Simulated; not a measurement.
# SmB2Ru2, PBE: a self-consistent calculation at fixed positions

Program: an electronic-structure code (development build), plane waves with its own PAW datasets. The cell is a known structure type with other elements put in, then strained and with its atoms displaced. It was generated, and needn't be a real material.

## Input

Lengths are in Å, energies in eV and positions fractional. Keys for the starting density, mixing and convergence are left out.

```yaml
crystal:
  lattice:
    - [0.000524, 3.957319, 0.007339]
    - [3.94214, 0.000524, 0.000237]
    - [1.971058, 1.970423, -4.59945]
  atoms:
    - { symbol: Sm, position: [0.982009, 0.970026, 0.949741] }
    - { symbol: B, position: [0.355052, 0.40466, 0.200988] }
    - { symbol: B, position: [0.587365, 0.59557, 0.743177] }
    - { symbol: Ru, position: [0.697764, 0.260597, 0.526269] }
    - { symbol: Ru, position: [0.239556, 0.716017, 0.500709] }
kpoints:
  mp_grid: { grid: [5, 5, 4], shift: [0.5, 0.0, 0.0] }
magnetization:
  spin_polarized: false
scf:
  occupations: { method: methfessel_paxton, width: 0.0884 }
  lower_state_search: "off"
hamiltonian:
  pseudopotentials: { kind: paw }
  xc: pbe
basis:
  ecutwfc: 420
```

## Result

- Free energy: -20309.6739 eV per cell, -4061.9348 eV per atom (its zero depends on the PAW datasets)
- Energy extrapolated to zero smearing: -20309.6743 eV per cell
- Valence electrons: 54
- k-points at the start of the run: 51
- Spin: not polarised

Electrons near each atom are the smooth valence density's integral over a sphere (radii in Å: Sm 1.40, B 1.15, Ru 1.40). The spheres may overlap, only waves up to 11 Å⁻¹ are summed, and the values aren't ionic charges.

| Atom | Electrons |
|---|---|
| Sm 1 | 13.86 |
| B 2 | 2.54 |
| B 3 | 2.97 |
| Ru 4 | 15.42 |
| Ru 5 | 15.35 |

Long-wave Fourier components of the smooth valence density, as its integral over the cell times exp(-iG·r), in electrons:

| h k l | d, Å | Re | Im |
|---|---|---|---|
| 0 0 1 | 4.603 | -13.5 | 6.01 |
| 1 0 0 | 3.640 | 4.69 | 0.10 |
| 1 0 1 | 3.631 | 7.94 | 3.45 |
| 0 1 0 | 3.624 | 4.00 | 1.70 |
| 0 1 1 | 3.624 | 11.6 | 4.49 |
| 1 1 1 | 2.793 | -8.88 | 2.22 |
| 1 -1 0 | 2.792 | -6.88 | -2.33 |
| 1 0 -1 | 2.429 | 10.7 | -0.44 |
| 0 1 -1 | 2.422 | 8.38 | -0.80 |
| 0 1 2 | 2.421 | 1.14 | 5.76 |
| 1 0 2 | 2.421 | 6.21 | 5.05 |
| 1 1 0 | 2.391 | 21.2 | 6.00 |
| 1 -1 -1 | 2.390 | 19.8 | 0.36 |
| 1 1 2 | 2.385 | 18.6 | 6.79 |

This state isn't known to be the ground state.
